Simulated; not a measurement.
# Zr6Si4, PBE: a self-consistent calculation at fixed positions

Program: an electronic-structure code (development build), plane waves with its own PAW datasets. The cell is a known structure type with other elements put in, then strained and with its atoms displaced. It was generated, and needn't be a real material.

## Input

Lengths are in Å, energies in eV and positions fractional. Keys for the starting density, mixing and convergence are left out.

```yaml
crystal:
  lattice:
    - [7.476959, -0.031784, 0.002039]
    - [-0.031784, 7.338477, -0.013347]
    - [0.001024, -0.006705, 3.527354]
  atoms:
    - { symbol: Zr, position: [0.99848, 0.999244, 0.018005] }
    - { symbol: Zr, position: [0.500811, 0.497394, 0.993087] }
    - { symbol: Zr, position: [0.183427, 0.683577, 0.491797] }
    - { symbol: Zr, position: [0.325052, 0.179251, 0.497166] }
    - { symbol: Zr, position: [0.82125, 0.328435, 0.494647] }
    - { symbol: Zr, position: [0.682205, 0.81459, 0.490573] }
    - { symbol: Si, position: [0.381667, 0.879852, 0.007328] }
    - { symbol: Si, position: [0.110644, 0.376774, 0.999293] }
    - { symbol: Si, position: [0.617247, 0.115712, 0.998119] }
    - { symbol: Si, position: [0.876094, 0.60836, 0.005175] }
kpoints:
  mp_grid: { grid: [3, 3, 5], shift: [0.5, 0.0, 0.5] }
magnetization:
  spin_polarized: false
scf:
  occupations: { method: fermi_dirac }
  lower_state_search: "off"
hamiltonian:
  pseudopotentials: { kind: paw }
  xc: pbe
basis:
  ecutwfc: 420
```

## Result

- Free energy: -27654.6410 eV per cell, -2765.4641 eV per atom (its zero depends on the PAW datasets)
- Energy extrapolated to zero smearing: -27654.5301 eV per cell
- Valence electrons: 88
- k-points at the start of the run: 23
- Spin: not polarised

Electrons near each atom are the smooth valence density's integral over a sphere (radii in Å: Zr 1.40, Si 1.40). The spheres may overlap, only waves up to 11 Å⁻¹ are summed, and the values aren't ionic charges.

| Atom | Electrons |
|---|---|
| Zr 1 | 9.98 |
| Zr 2 | 10.01 |
| Zr 3 | 10.06 |
| Zr 4 | 10.07 |
| Zr 5 | 10.12 |
| Zr 6 | 10.07 |
| Si 7 | 3.56 |
| Si 8 | 3.53 |
| Si 9 | 3.52 |
| Si 10 | 3.59 |

Long-wave Fourier components of the smooth valence density, as its integral over the cell times exp(-iG·r), in electrons:

| h k l | d, Å | Re | Im |
|---|---|---|---|
| 1 0 0 | 7.477 | -0.29 | 0.43 |
| 0 1 0 | 7.338 | -0.63 | 0.23 |
| 1 -1 0 | 5.260 | 5.99 | -1.04 |
| 1 1 0 | 5.215 | 5.89 | -0.82 |
| 2 0 0 | 3.738 | -3.39 | 0.81 |
| 0 2 0 | 3.669 | -3.28 | 0.67 |
| 0 0 1 | 3.527 | -7.76 | -1.75 |
| 2 -1 0 | 3.343 | -14.3 | 1.14 |
| 2 1 0 | 3.320 | 15.0 | -1.25 |
| 1 -2 0 | 3.305 | 15.0 | -0.03 |
| 1 2 0 | 3.283 | -14.0 | 1.38 |
| 1 0 1 | 3.191 | 0.27 | -0.88 |
| 1 0 -1 | 3.189 | 0.02 | 1.11 |
| 0 1 -1 | 3.184 | -0.17 | 0.52 |

This state isn't known to be the ground state.
